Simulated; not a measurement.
# B4Na4P7K8, PBE: a self-consistent calculation at fixed positions

Program: an electronic-structure code (development build), plane waves with its own PAW datasets. The cell is a crystal's, with a point defect. It was generated, and needn't be a real material.

## Input

Lengths are in Å, energies in eV and positions fractional. Keys for the starting density, mixing and convergence are left out.

```yaml
crystal:
  lattice:
    - [6.289019, 7.451518, 0.050412]
    - [6.239174, -2.442124, 0.037689]
    - [-0.118502, 2.459906, -10.44033]
  atoms:
    - { symbol: B, position: [0.249443, 0.752662, 0.993445] }
    - { symbol: B, position: [0.748199, 0.248069, 0.004689] }
    - { symbol: Na, position: [0.166307, 0.316115, 0.863386] }
    - { symbol: Na, position: [0.635524, 0.81343, 0.872157] }
    - { symbol: Na, position: [0.359215, 0.199284, 0.128481] }
    - { symbol: Na, position: [0.841293, 0.688, 0.140524] }
    - { symbol: P, position: [0.231486, 0.071939, 0.373443] }
    - { symbol: P, position: [0.734487, 0.573332, 0.369834] }
    - { symbol: P, position: [0.275112, 0.426386, 0.619786] }
    - { symbol: P, position: [0.7578, 0.922221, 0.618302] }
    - { symbol: K, position: [0.015709, 0.842533, 0.811564] }
    - { symbol: K, position: [0.514656, 0.326846, 0.818247] }
    - { symbol: K, position: [0.501548, 0.644953, 0.188263] }
    - { symbol: K, position: [0.998904, 0.139933, 0.180993] }
    - { symbol: B, position: [0.231701, 0.271667, 0.497479] }
    - { symbol: B, position: [0.744179, 0.746776, 0.499291] }
    - { symbol: P, position: [0.172969, 0.589215, 0.085911] }
    - { symbol: P, position: [0.666358, 0.082745, 0.086461] }
    - { symbol: P, position: [0.818434, 0.422053, 0.912281] }
    - { symbol: K, position: [0.086554, 0.658182, 0.399576] }
    - { symbol: K, position: [0.599721, 0.161815, 0.398133] }
    - { symbol: K, position: [0.409072, 0.816712, 0.591327] }
    - { symbol: K, position: [0.917041, 0.319565, 0.591711] }
kpoints:
  mp_grid: { grid: [2, 3, 2], shift: [0.5, 0.0, 0.0] }
magnetization:
  spin_polarized: false
scf:
  occupations: { method: fermi_dirac }
  lower_state_search: "off"
hamiltonian:
  pseudopotentials: { kind: paw }
  xc: pbe
basis:
  ecutwfc: 420
```

## Result

- Free energy: -24167.0399 eV per cell, -1050.7409 eV per atom (its zero depends on the PAW datasets)
- Energy extrapolated to zero smearing: -24166.9336 eV per cell
- Valence electrons: 155
- k-points at the start of the run: 6
- Spin: not polarised

Electrons near each atom are the smooth valence density's integral over a sphere (radii in Å: B 1.15, Na 1.40, P 1.39, K 1.40). The spheres may overlap, only waves up to 11 Å⁻¹ are summed, and the values aren't ionic charges.

| Atom | Electrons |
|---|---|
| B 1 | 2.55 |
| B 2 | 2.98 |
| Na 3 | 8.25 |
| Na 4 | 8.28 |
| Na 5 | 8.29 |
| Na 6 | 8.31 |
| P 7 | 4.66 |
| P 8 | 4.75 |
| P 9 | 4.69 |
| P 10 | 4.79 |
| K 11 | 7.82 |
| K 12 | 7.84 |
| K 13 | 7.84 |
| K 14 | 7.83 |
| B 15 | 3.05 |
| B 16 | 3.23 |
| P 17 | 4.67 |
| P 18 | 4.73 |
| P 19 | 4.63 |
| K 20 | 7.85 |
| K 21 | 7.84 |
| K 22 | 7.83 |
| K 23 | 7.84 |

Long-wave Fourier components of the smooth valence density, as the integral over the cell of the density times exp(-iG·r), in electrons:

| h k l | d, Å | Re | Im |
|---|---|---|---|
| 0 0 1 | 10.442 | 7.51 | -3.79 |
| 1 0 0 | 9.031 | 0.00 | 4.03 |
| 1 0 1 | 7.661 | -0.33 | 3.23 |
| 0 1 0 | 6.259 | -4.01 | -1.98 |
| 1 1 0 | 6.250 | -16.4 | 5.34 |
| 1 0 -1 | 6.223 | -1.45 | 2.19 |
| 0 1 -1 | 5.800 | -3.67 | -1.23 |
| 1 1 -1 | 5.409 | 2.16 | 3.84 |
| 1 1 1 | 5.319 | -4.54 | 4.55 |
| 0 0 2 | 5.221 | 2.40 | -2.39 |
| 0 1 1 | 5.020 | -0.34 | -3.02 |
| 1 0 2 | 4.990 | -1.96 | 1.65 |
| 2 0 0 | 4.516 | 0.62 | -6.62 |
| 2 0 1 | 4.498 | 2.67 | -2.21 |

This state isn't known to be the ground state.
